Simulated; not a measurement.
# Cl6Na2, r2SCAN: a self-consistent calculation at fixed positions

Program: an electronic-structure code (development build), plane waves with its own PAW datasets. The cell is a slab in vacuum. It was generated, and needn't be a real material.

## Input

Lengths are in Å, energies in eV and positions fractional. Keys for the starting density, mixing and convergence are left out.

```yaml
crystal:
  lattice:
    - [4.156375, 0.0, 0.0]
    - [-0.054397, 7.2784, 0.0]
    - [0.0, 0.0, 22.28679283]
  atoms:
    - { symbol: Cl, position: [0.285906, 0.13413, 0.49982919] }
    - { symbol: Cl, position: [0.696937, 0.817795, 0.52124419] }
    - { symbol: Cl, position: [0.204687, 0.577288, 0.43873484] }
    - { symbol: Cl, position: [0.711247, 0.175427, 0.6186082] }
    - { symbol: Cl, position: [0.215627, 0.505776, 0.59837894] }
    - { symbol: Cl, position: [0.727829, 0.271811, 0.3813918] }
    - { symbol: Na, position: [0.191325, 0.90621, 0.60900344] }
    - { symbol: Na, position: [0.759337, 0.374466, 0.50780696] }
kpoints:
  mp_grid: { grid: [4, 3, 1], shift: [0.5, 0.5, 0.0] }
magnetization:
  spin_polarized: false
scf:
  occupations: { method: fermi_dirac }
  lower_state_search: "off"
hamiltonian:
  pseudopotentials: { kind: paw }
  xc: r2scan
efield:
  axis: 3
  dipole_correction: true
  amplitude: -0.003
basis:
  ecutwfc: 500
```

## Result

- Free energy: -9482.0952 eV per cell, -1185.2619 eV per atom (its zero depends on the PAW datasets)
- Energy extrapolated to zero smearing: -9481.8271 eV per cell
- Valence electrons: 60
- k-points at the start of the run: 6
- Spin: not polarised

Electrons near each atom are the smooth valence density's integral over a sphere (radii in Å: Cl 1.28, Na 1.40). The spheres may overlap, only waves up to 11 Å⁻¹ are summed, and the values aren't ionic charges.

| Atom | Electrons |
|---|---|
| Cl 1 | 6.01 |
| Cl 2 | 5.95 |
| Cl 3 | 5.92 |
| Cl 4 | 6.06 |
| Cl 5 | 6.02 |
| Cl 6 | 5.88 |
| Na 7 | 8.17 |
| Na 8 | 8.25 |

Long-wave Fourier components of the smooth valence density, as its integral over the cell times exp(-iG·r), in electrons:

| h k l | d, Å | Re | Im |
|---|---|---|---|
| 0 0 1 | 22.287 | -51.8 | 8.35 |
| 0 0 2 | 11.143 | 31.5 | -12.7 |
| 0 0 3 | 7.429 | -9.40 | 11.4 |
| 0 1 0 | 7.278 | -2.10 | -8.98 |
| 0 1 1 | 6.919 | -0.11 | 12.3 |
| 0 1 -1 | 6.919 | 5.19 | 1.87 |
| 0 1 2 | 6.094 | 0.44 | -10.9 |
| 0 1 -2 | 6.094 | -7.44 | 5.22 |
| 0 0 4 | 5.572 | -4.54 | -5.47 |
| 0 1 3 | 5.199 | 0.86 | 7.01 |
| 0 1 -3 | 5.199 | 7.31 | -7.98 |
| 0 0 5 | 4.457 | 6.28 | -1.65 |
| 0 1 4 | 4.424 | -2.64 | -3.88 |
| 0 1 -4 | 4.424 | -4.41 | 4.68 |

This state isn't known to be the ground state.
